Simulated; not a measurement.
# AmP, a composed functional +U: a self-consistent calculation at fixed positions

Program: an electronic-structure code (development build), plane waves with its own PAW datasets. The cell matches entry 1008974 of the Crystallography Open Database, at 1.007 times its volume per atom.

## Input

Lengths are in Å, energies in eV and positions fractional. Keys for the starting density, mixing and convergence are left out.

```yaml
crystal:
  lattice:
    - [0.0, 2.86236766, 2.86236766]
    - [2.86236766, 0.0, 2.86236766]
    - [2.86236766, 2.86236766, 0.0]
  symmetry: { detect: false, time_reversal: true }
  atoms:
    - { symbol: Am, position: [0.0, 0.0, 0.0] }
    - { symbol: P, position: [0.5, 0.5, 0.5] }
kpoints:
  mp_grid: { grid: [5, 5, 5], shift: [0.0, 0.0, 0.0] }
magnetization:
  spin_polarized: false
scf:
  occupations: { method: tetrahedron }
hamiltonian:
  pseudopotentials: { kind: paw }
  xc: { exchange: { rpw86: 0.64, pbe: 0.36 }, correlation: pbe }
  hubbard:
    projectors: all-electron-ortho-atomic
    sites: [{ species: Am, l: f, u: 3.38, j: 0.59 }]
basis:
  ecutwfc: 420
```

## Result

- Free energy: -16444.9917 eV per cell, -8222.4958 eV per atom (its zero depends on the PAW datasets)
- Valence electrons: 22
- k-points at the start of the run: 63
- Spin: not polarised

Electrons near each atom are the smooth valence density's integral over a sphere (radii in Å: Am 1.40, P 1.39). The spheres may overlap, only waves up to 11 Å⁻¹ are summed, and the values aren't ionic charges.

| Atom | Electrons |
|---|---|
| Am 1 | 14.28 |
| P 2 | 4.69 |

Eigenvalues of the Hubbard occupation matrices (for one spin):

- Am 1 5f: 0.00 0.04 0.04 0.04 0.98 0.98 0.98

Long-wave Fourier components of the smooth valence density, as the integral over the cell of the density times exp(-iG·r), in electrons:

| h k l | d, Å | Re | Im |
|---|---|---|---|
| 0 0 1 | 3.305 | 7.18 | 0.00 |
| 0 1 0 | 3.305 | 7.18 | 0.00 |
| 1 0 0 | 3.305 | 7.18 | 0.00 |
| 1 1 1 | 3.305 | 7.18 | 0.00 |
| 0 1 1 | 2.862 | 9.73 | 0.00 |
| 1 0 1 | 2.862 | 9.73 | 0.00 |
| 1 1 0 | 2.862 | 9.73 | 0.00 |
| 0 1 -1 | 2.024 | 4.99 | 0.00 |
| 1 0 -1 | 2.024 | 4.99 | 0.00 |
| 1 1 2 | 2.024 | 4.99 | 0.00 |
| 1 -1 0 | 2.024 | 4.99 | 0.00 |
| 1 2 1 | 2.024 | 4.99 | 0.00 |
| 2 1 1 | 2.024 | 4.99 | 0.00 |
| 0 1 2 | 1.726 | 3.31 | 0.00 |

This state isn't known to be the ground state.
